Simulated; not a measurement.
# HfCo3Se8, a composed functional: a self-consistent calculation at fixed positions

Program: an electronic-structure code (development build), plane waves with its own PAW datasets. The cell is a crystal's, with a point defect. It was generated, and needn't be a real material.

## Input

Lengths are in Å, energies in eV and positions fractional. Keys for the starting density, mixing and convergence are left out.

```yaml
crystal:
  lattice:
    - [5.875708, -0.174281, 0.034379]
    - [-0.174281, 5.763461, 0.022803]
    - [0.034379, 0.022803, 5.654876]
  atoms:
    - { symbol: Hf, position: [0.002293, 0.995639, 0.007236] }
    - { symbol: Co, position: [0.506242, 0.001316, 0.504037] }
    - { symbol: Co, position: [0.494579, 0.506601, 0.002399] }
    - { symbol: Co, position: [0.998487, 0.507411, 0.502788] }
    - { symbol: Se, position: [0.384348, 0.395679, 0.383036] }
    - { symbol: Se, position: [0.108468, 0.611602, 0.903905] }
    - { symbol: Se, position: [0.889409, 0.099991, 0.610038] }
    - { symbol: Se, position: [0.615268, 0.883379, 0.12073] }
    - { symbol: Se, position: [0.600983, 0.593724, 0.60782] }
    - { symbol: Se, position: [0.882364, 0.39689, 0.112573] }
    - { symbol: Se, position: [0.109741, 0.890037, 0.395737] }
    - { symbol: Se, position: [0.390955, 0.105698, 0.880421] }
kpoints:
  mp_grid: { grid: [3, 3, 3], shift: [0.0, 0.5, 0.5] }
magnetization:
  spin_polarized: false
scf:
  occupations: { method: fermi_dirac }
  lower_state_search: "off"
hamiltonian:
  pseudopotentials: { kind: paw }
  xc: { exchange: { rpbe: 0.39, rpw86: 0.61 }, correlation: pbesol }
basis:
  ecutwfc: 420
```

## Result

- Free energy: -75213.4063 eV per cell, -6267.7839 eV per atom (its zero depends on the PAW datasets)
- Energy extrapolated to zero smearing: -75213.2558 eV per cell
- Valence electrons: 205
- k-points at the start of the run: 14
- Spin: not polarised

Electrons near each atom are the smooth valence density's integral over a sphere (radii in Å: Hf 1.40, Co 1.39, Se 1.40). The spheres may overlap, only waves up to 11 Å⁻¹ are summed, and the values aren't ionic charges.

| Atom | Electrons |
|---|---|
| Hf 1 | 24.82 |
| Co 2 | 16.98 |
| Co 3 | 17.05 |
| Co 4 | 16.94 |
| Se 5 | 15.49 |
| Se 6 | 15.64 |
| Se 7 | 15.54 |
| Se 8 | 15.47 |
| Se 9 | 15.46 |
| Se 10 | 15.58 |
| Se 11 | 15.60 |
| Se 12 | 15.44 |

Long-wave Fourier components of the smooth valence density, as its integral over the cell times exp(-iG·r), in electrons:

| h k l | d, Å | Re | Im |
|---|---|---|---|
| 1 0 0 | 5.867 | 7.21 | -0.01 |
| 0 1 0 | 5.756 | 6.45 | 3.15 |
| 0 0 1 | 5.654 | 6.77 | -2.04 |
| 1 -1 0 | 4.238 | 7.67 | -1.18 |
| 1 0 1 | 4.097 | 8.00 | -2.10 |
| 0 1 1 | 4.051 | 6.46 | 3.08 |
| 1 0 -1 | 4.047 | 6.17 | 0.51 |
| 0 1 -1 | 4.016 | 2.98 | 0.03 |
| 1 1 0 | 3.991 | 8.15 | 2.37 |
| 1 -1 1 | 3.395 | 17.9 | -1.74 |
| 1 -1 -1 | 3.387 | 14.2 | 1.38 |
| 1 1 1 | 3.283 | 15.8 | -1.15 |
| 1 1 -1 | 3.239 | 15.3 | -0.97 |
| 2 0 0 | 2.934 | 69.7 | 0.09 |

This state isn't known to be the ground state.
